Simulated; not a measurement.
# F6MnRb2Ca, r2SCAN +U: a self-consistent calculation at fixed positions

Program: an electronic-structure code (development build), plane waves with its own PAW datasets. The cell is a known structure type with other elements put in, then strained and with its atoms displaced. It was generated, and needn't be a real material.

## Input

Lengths are in Å, energies in eV and positions fractional. Keys for the starting density, mixing and convergence are left out.

```yaml
crystal:
  lattice:
    - [-0.014405, 5.970361, 0.056469]
    - [6.052967, -0.014405, -0.182299]
    - [3.152731, 2.93664, -4.385608]
  atoms:
    - { symbol: F, position: [0.216627, 0.22914, 0.55358] }
    - { symbol: F, position: [0.771231, 0.756727, 0.475823] }
    - { symbol: Mn, position: [0.011248, 0.023022, 0.979226], spin: 4.5 }
    - { symbol: Rb, position: [0.740594, 0.245283, 0.50047] }
    - { symbol: Rb, position: [0.249316, 0.744431, 0.501118] }
    - { symbol: F, position: [0.223257, 0.221209, 0.983064] }
    - { symbol: F, position: [0.233824, 0.788617, 0.990244] }
    - { symbol: F, position: [0.761496, 0.770425, 0.999561] }
    - { symbol: F, position: [0.780574, 0.222745, 0.006205] }
    - { symbol: Ca, position: [0.505839, 0.498042, 0.006394] }
kpoints:
  mp_grid: { grid: [4, 4, 4], shift: [0.5, 0.0, 0.0] }
magnetization:
  spin_polarized: true
scf:
  occupations: { method: fermi_dirac }
hamiltonian:
  pseudopotentials: { kind: paw }
  xc: r2scan
  hubbard:
    projectors: all-electron-ortho-atomic
    sites: [{ species: Mn, l: d, u_eff: 5.71 }]
    double_counting: amf
basis:
  ecutwfc: 500
```

## Result

- Free energy: -17158.2936 eV per cell, -1715.8294 eV per atom (its zero depends on the PAW datasets)
- Energy extrapolated to zero smearing: -17158.2936 eV per cell
- Valence electrons: 85
- k-points at the start of the run: 32
- Spin: collinear
- Total spin moment of the cell: about 1.0 μB

Electrons near each atom are the smooth valence density's integral over a sphere (radii in Å: F 0.96, Mn 1.40, Rb 1.40, Ca 1.40). The spheres may overlap, only waves up to 11 Å⁻¹ are summed, and the values aren't ionic charges. The spin moments are the program's own, from other spheres that don't overlap.

| Atom | Electrons | Spin moment, μB |
|---|---|---|
| F 1 | 6.81 | 0.01 |
| F 2 | 6.74 | 0.00 |
| Mn 3 | 15.73 | 0.74 |
| Rb 4 | 7.47 | 0.00 |
| Rb 5 | 7.47 | 0.00 |
| F 6 | 6.84 | 0.02 |
| F 7 | 6.77 | 0.01 |
| F 8 | 6.76 | 0.01 |
| F 9 | 6.80 | 0.01 |
| Ca 10 | 8.46 | 0.00 |

Eigenvalues of the Hubbard occupation matrices (spin up; spin down):

- Mn 3 3d: 0.07 0.09 0.99 0.99 1.00; 0.04 0.08 0.10 0.99 0.99

Long-wave Fourier components of the smooth valence density, as its integral over the cell times exp(-iG·r), in electrons:

| h k l | d, Å | Re | Im |
|---|---|---|---|
| 0 1 1 | 5.099 | 12.0 | 0.11 |
| 1 0 0 | 4.954 | 10.5 | -0.52 |
| 1 0 1 | 4.867 | 11.2 | 1.40 |
| 0 1 0 | 4.816 | 10.8 | -1.83 |
| 0 0 1 | 4.316 | 20.4 | 3.34 |
| 1 -1 0 | 4.256 | 20.8 | 0.86 |
| 1 1 1 | 4.239 | 20.8 | -4.73 |
| 1 -1 -1 | 3.119 | 14.8 | -1.69 |
| 1 1 2 | 3.070 | 14.7 | -1.11 |
| 0 2 1 | 3.022 | 14.7 | -1.77 |
| 2 0 1 | 2.985 | 14.3 | -1.21 |
| 1 1 0 | 2.981 | 13.6 | -4.41 |
| 1 -1 1 | 2.949 | 13.8 | 3.45 |
| 0 1 2 | 2.662 | 4.22 | 2.35 |

This state isn't known to be the ground state.
